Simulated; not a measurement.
# FeNbF6, PBE +U: a self-consistent calculation at fixed positions

Program: an electronic-structure code (development build), plane waves with its own PAW datasets. The cell is a known structure type with other elements put in, at an estimated volume. It was generated, and needn't be a real material.

## Input

Lengths are in Å, energies in eV and positions fractional. Keys for the starting density, mixing and convergence are left out.

```yaml
crystal:
  lattice:
    - [5.281121, 0.0, 0.0]
    - [-2.640561, 4.573588, 0.0]
    - [0.0, -3.049056, 4.707082]
  atoms:
    - { symbol: Fe, position: [0.5, 0.0, 0.5], spin: 4.0 }
    - { symbol: Nb, position: [0.0, 0.0, 0.0], spin: -1.0 }
    - { symbol: F, position: [0.3427, 0.4819, 0.2427] }
    - { symbol: F, position: [0.7608, 0.1035, 0.2427] }
    - { symbol: F, position: [0.1392, 0.9, 0.2427] }
    - { symbol: F, position: [0.6573, 0.5181, 0.7573] }
    - { symbol: F, position: [0.2392, 0.8965, 0.7573] }
    - { symbol: F, position: [0.8608, 0.1, 0.7573] }
kpoints:
  mp_grid: { grid: [4, 5, 4], shift: [0.0, 0.0, 0.0] }
magnetization:
  spin_polarized: true
scf:
  occupations: { method: tetrahedron }
hamiltonian:
  pseudopotentials: { kind: paw }
  xc: pbe
  hubbard:
    projectors: all-electron-ortho-atomic
    sites:
      - { species: Fe, l: d, u_eff: 3.14 }
      - { species: Nb, l: d, u_eff: 0.72 }
    double_counting: amf
basis:
  ecutwfc: 420
```

## Result

- Free energy: -13888.5948 eV per cell, -1736.0744 eV per atom (its zero depends on the PAW datasets)
- Valence electrons: 71
- k-points at the start of the run: 42
- Spin: collinear
- Total spin moment of the cell: about -1.0 μB

Electrons near each atom are the smooth valence density's integral over a sphere (radii in Å: Fe 1.40, Nb 1.40, F 0.96). The spheres may overlap, only waves up to 11 Å⁻¹ are summed, and the values aren't ionic charges. The spin moments are the program's own, from other spheres that don't overlap.

| Atom | Electrons | Spin moment, μB |
|---|---|---|
| Fe 1 | 15.38 | -0.09 |
| Nb 2 | 12.22 | -0.42 |
| F 3 | 6.76 | -0.01 |
| F 4 | 6.77 | -0.02 |
| F 5 | 6.76 | -0.01 |
| F 6 | 6.76 | -0.01 |
| F 7 | 6.77 | -0.02 |
| F 8 | 6.76 | -0.01 |

Long-wave Fourier components of the smooth valence density, as its integral over the cell times exp(-iG·r), in electrons:

| h k l | d, Å | Re | Im |
|---|---|---|---|
| 0 0 1 | 4.707 | -2.35 | 0.00 |
| 0 1 -1 | 4.351 | -2.25 | 0.00 |
| 1 -1 0 | 4.351 | -2.25 | 0.00 |
| 1 0 0 | 4.351 | -2.18 | 0.00 |
| 0 1 0 | 3.839 | 28.2 | 0.00 |
| 1 -1 1 | 3.839 | 28.2 | 0.00 |
| 1 0 -1 | 3.839 | 28.1 | 0.00 |
| 0 1 -2 | 2.795 | 10.7 | 0.00 |
| 1 -1 -1 | 2.795 | 10.8 | 0.00 |
| 1 0 1 | 2.795 | 10.9 | 0.00 |
| 1 -2 1 | 2.641 | 3.00 | 0.00 |
| 1 1 -1 | 2.641 | 3.02 | 0.00 |
| 2 -1 0 | 2.641 | 3.05 | 0.00 |
| 0 1 1 | 2.403 | -5.64 | 0.00 |

This state isn't known to be the ground state.
